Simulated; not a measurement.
# KI2S4Sb, a composed functional: a self-consistent calculation at fixed positions

Program: an electronic-structure code (development build), plane waves with its own PAW datasets. The cell is a known structure type with other elements put in, at an estimated volume. It was generated, and needn't be a real material.

## Input

Lengths are in Å, energies in eV and positions fractional. Keys for the starting density, mixing and convergence are left out.

```yaml
crystal:
  lattice:
    - [-3.67065, 3.67065, 4.497959]
    - [3.67065, -3.67065, 4.497959]
    - [3.67065, 3.67065, -4.497959]
  atoms:
    - { symbol: K, position: [0.0, 0.0, 0.0] }
    - { symbol: I, position: [0.75, 0.25, 0.5] }
    - { symbol: I, position: [0.25, 0.75, 0.5] }
    - { symbol: S, position: [0.857, 0.459, 0.0] }
    - { symbol: S, position: [0.541, 0.541, 0.398] }
    - { symbol: S, position: [0.459, 0.857, 0.0] }
    - { symbol: S, position: [0.143, 0.143, 0.602] }
    - { symbol: Sb, position: [0.5, 0.5, 0.0] }
kpoints:
  mp_grid: { grid: [3, 3, 4], shift: [0.0, 0.0, 0.5] }
magnetization:
  spin_polarized: false
scf:
  occupations: { method: fermi_dirac, width: 0.0148 }
  lower_state_search: "off"
hamiltonian:
  pseudopotentials: { kind: paw }
  xc:
    exchange: { pbe: { weight: 1.0, kappa: 0.928, mu: 0.2551 } }
    correlation: pbesol
basis:
  ecutwfc: 420
```

## Result

- Free energy: -26845.6988 eV per cell, -3355.7124 eV per atom (its zero depends on the PAW datasets)
- Energy extrapolated to zero smearing: -26845.6974 eV per cell
- Valence electrons: 82
- k-points at the start of the run: 12
- Spin: not polarised

Electrons near each atom are the smooth valence density's integral over a sphere (radii in Å: K 1.40, I 1.40, S 1.32, Sb 1.40). The spheres may overlap, only waves up to 11 Å⁻¹ are summed, and the values aren't ionic charges.

| Atom | Electrons |
|---|---|
| K 1 | 7.78 |
| I 2 | 14.98 |
| I 3 | 14.98 |
| S 4 | 5.23 |
| S 5 | 5.22 |
| S 6 | 5.23 |
| S 7 | 5.22 |
| Sb 8 | 13.06 |

Long-wave Fourier components of the smooth valence density, as its integral over the cell times exp(-iG·r), in electrons:

| h k l | d, Å | Re | Im |
|---|---|---|---|
| 0 1 0 | 5.688 | -8.46 | 0.00 |
| 0 1 -1 | 5.688 | -8.46 | 0.00 |
| 1 0 0 | 5.688 | -8.46 | 0.00 |
| 1 0 -1 | 5.688 | -8.46 | 0.00 |
| 0 0 1 | 5.191 | -6.89 | 0.00 |
| 1 -1 0 | 5.191 | -6.90 | 0.00 |
| 1 1 -1 | 4.498 | -14.9 | 0.00 |
| 1 -1 1 | 3.671 | 28.3 | 0.00 |
| 1 -1 -1 | 3.671 | 28.3 | 0.00 |
| 0 2 -1 | 3.399 | 36.7 | 10.4 |
| 1 1 0 | 3.399 | 36.7 | -10.4 |
| 1 1 -2 | 3.399 | 36.7 | -10.4 |
| 2 0 -1 | 3.399 | 36.7 | 10.4 |
| 0 1 1 | 3.084 | -2.37 | 5.33 |

This state isn't known to be the ground state.
